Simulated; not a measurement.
# S4Sb4I4, PBEsol: a self-consistent calculation at fixed positions

Program: an electronic-structure code (development build), plane waves with its own PAW datasets. The cell is strained, with displaced atoms. It was generated, and needn't be a real material.

## Input

Lengths are in Å, energies in eV and positions fractional. Keys for the starting density, mixing and convergence are left out.

```yaml
crystal:
  lattice:
    - [8.631992, -0.104894, 0.284012]
    - [-0.124716, 9.807284, 0.22808]
    - [0.136672, 0.092313, 4.105225]
  atoms:
    - { symbol: S, position: [0.863584, 0.038094, 0.225496] }
    - { symbol: S, position: [0.149371, 0.944144, 0.813196] }
    - { symbol: S, position: [0.328115, 0.437251, 0.197459] }
    - { symbol: S, position: [0.688174, 0.551542, 0.673291] }
    - { symbol: Sb, position: [0.155002, 0.164835, 0.202594] }
    - { symbol: Sb, position: [0.851912, 0.893194, 0.74455] }
    - { symbol: Sb, position: [0.631657, 0.373508, 0.23851] }
    - { symbol: Sb, position: [0.337805, 0.599741, 0.71512] }
    - { symbol: I, position: [0.507106, 0.819848, 0.247892] }
    - { symbol: I, position: [0.529282, 0.182904, 0.724705] }
    - { symbol: I, position: [0.98052, 0.683617, 0.270344] }
    - { symbol: I, position: [0.971653, 0.325142, 0.756762] }
kpoints:
  mp_grid: { grid: [2, 2, 5], shift: [0.0, 0.0, 0.0] }
magnetization:
  spin_polarized: false
scf:
  occupations: { method: cold, width: 0.2059 }
  lower_state_search: "off"
hamiltonian:
  pseudopotentials: { kind: paw }
  xc: pbesol
basis:
  ecutwfc: 420
```

## Result

- Free energy: -58902.1870 eV per cell, -4908.5156 eV per atom (its zero depends on the PAW datasets)
- Energy extrapolated to zero smearing: -58902.1870 eV per cell
- Valence electrons: 152
- k-points at the start of the run: 12
- Spin: not polarised

Electrons near each atom are the smooth valence density's integral over a sphere (radii in Å: S 1.32, Sb 1.40, I 1.40). The spheres may overlap, only waves up to 11 Å⁻¹ are summed, and the values aren't ionic charges.

| Atom | Electrons |
|---|---|
| S 1 | 5.32 |
| S 2 | 5.10 |
| S 3 | 5.27 |
| S 4 | 5.12 |
| Sb 5 | 12.79 |
| Sb 6 | 12.97 |
| Sb 7 | 12.92 |
| Sb 8 | 12.82 |
| I 9 | 15.03 |
| I 10 | 15.11 |
| I 11 | 15.04 |
| I 12 | 15.05 |

Long-wave Fourier components of the smooth valence density, as its integral over the cell times exp(-iG·r), in electrons:

| h k l | d, Å | Re | Im |
|---|---|---|---|
| 0 1 0 | 9.797 | -3.17 | -4.50 |
| 1 0 0 | 8.615 | 1.49 | 6.38 |
| 1 -1 0 | 6.559 | 7.05 | 2.14 |
| 1 1 0 | 6.384 | 5.61 | 5.52 |
| 0 2 0 | 4.899 | -20.7 | 4.29 |
| 1 -2 0 | 4.309 | 24.0 | 0.44 |
| 2 0 0 | 4.308 | 29.4 | 1.52 |
| 1 2 0 | 4.210 | -25.5 | -1.20 |
| 0 0 1 | 4.095 | -0.14 | -0.38 |
| 2 -1 0 | 3.983 | 28.5 | -3.14 |
| 2 1 0 | 3.905 | -22.8 | -2.49 |
| 0 1 1 | 3.843 | 15.4 | -4.37 |
| 1 0 1 | 3.799 | 0.98 | -1.32 |
| 0 1 -1 | 3.717 | -6.29 | -6.16 |

This state isn't known to be the ground state.
